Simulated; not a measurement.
# ZrSnPdAg3Bi3Te6, PBE: a self-consistent calculation at fixed positions

Program: an electronic-structure code (development build), plane waves with its own PAW datasets. The cell is a stack of two films. It was generated, and needn't be a real material.

## Input

Lengths are in Å, energies in eV and positions fractional. Keys for the starting density, mixing and convergence are left out.

```yaml
crystal:
  lattice:
    - [4.426336, -0.003539, 0.017134]
    - [2.210103, 3.795113, 0.014041]
    - [0.095937, 0.035389, 24.688889]
  atoms:
    - { symbol: Zr, position: [0.015813, 0.519145, 0.026511] }
    - { symbol: Sn, position: [0.272537, 0.86542, 0.065824] }
    - { symbol: Pd, position: [0.687108, 0.118319, 0.105033] }
    - { symbol: Ag, position: [0.797228, 0.740312, 0.806934] }
    - { symbol: Ag, position: [0.132965, 0.009589, 0.943608] }
    - { symbol: Ag, position: [0.418578, 0.399056, 0.661985] }
    - { symbol: Bi, position: [0.70857, 0.738885, 0.394551] }
    - { symbol: Bi, position: [0.08902, 0.120603, 0.54476] }
    - { symbol: Bi, position: [0.467013, 0.401539, 0.263453] }
    - { symbol: Te, position: [0.73869, 0.728857, 0.604943] }
    - { symbol: Te, position: [0.770118, 0.753122, 0.18978] }
    - { symbol: Te, position: [0.084307, 0.123497, 0.743937] }
    - { symbol: Te, position: [0.412782, 0.455006, 0.881735] }
    - { symbol: Te, position: [0.14595, 0.041821, 0.317308] }
    - { symbol: Te, position: [0.403251, 0.436615, 0.458946] }
kpoints:
  mp_grid: { grid: [5, 5, 1], shift: [0.5, 0.5, 0.0] }
magnetization:
  spin_polarized: false
scf:
  occupations: { method: fermi_dirac }
  lower_state_search: "off"
hamiltonian:
  pseudopotentials: { kind: paw }
  xc: pbe
basis:
  ecutwfc: 420
```

## Result

- Free energy: -119019.2557 eV per cell, -7934.6170 eV per atom (its zero depends on the PAW datasets)
- Energy extrapolated to zero smearing: -119019.1174 eV per cell
- Valence electrons: 242
- k-points at the start of the run: 13
- Spin: not polarised

Electrons near each atom are the smooth valence density's integral over a sphere (radii in Å: Zr 1.40, Sn 1.40, Pd 1.40, Ag 1.40, Bi 1.40, Te 1.40). The spheres may overlap, only waves up to 11 Å⁻¹ are summed, and the values aren't ionic charges.

| Atom | Electrons |
|---|---|
| Zr 1 | 10.07 |
| Sn 2 | 12.70 |
| Pd 3 | 17.41 |
| Ag 4 | 17.90 |
| Ag 5 | 18.05 |
| Ag 6 | 17.94 |
| Bi 7 | 12.85 |
| Bi 8 | 12.84 |
| Bi 9 | 12.88 |
| Te 10 | 14.17 |
| Te 11 | 14.11 |
| Te 12 | 13.98 |
| Te 13 | 14.02 |
| Te 14 | 14.27 |
| Te 15 | 14.14 |

Long-wave Fourier components of the smooth valence density, as its integral over the cell times exp(-iG·r), in electrons:

| h k l | d, Å | Re | Im |
|---|---|---|---|
| 0 0 1 | 24.688 | 8.31 | 5.09 |
| 0 0 2 | 12.344 | -0.77 | -6.49 |
| 0 0 3 | 8.229 | 6.13 | -2.55 |
| 0 0 4 | 6.172 | -12.3 | -12.0 |
| 0 0 5 | 4.938 | -5.99 | -11.9 |
| 0 0 6 | 4.115 | -20.5 | 16.4 |
| 1 0 0 | 3.827 | -3.22 | -4.19 |
| 1 1 0 | 3.821 | 3.28 | 2.82 |
| 0 1 0 | 3.797 | 6.09 | 5.37 |
| 1 0 1 | 3.785 | 22.8 | 7.40 |
| 1 1 1 | 3.781 | 13.1 | 0.20 |
| 1 0 -1 | 3.779 | 4.87 | -12.3 |
| 1 1 -1 | 3.772 | 6.05 | 6.52 |
| 0 1 1 | 3.754 | 22.4 | -3.60 |

This state isn't known to be the ground state.
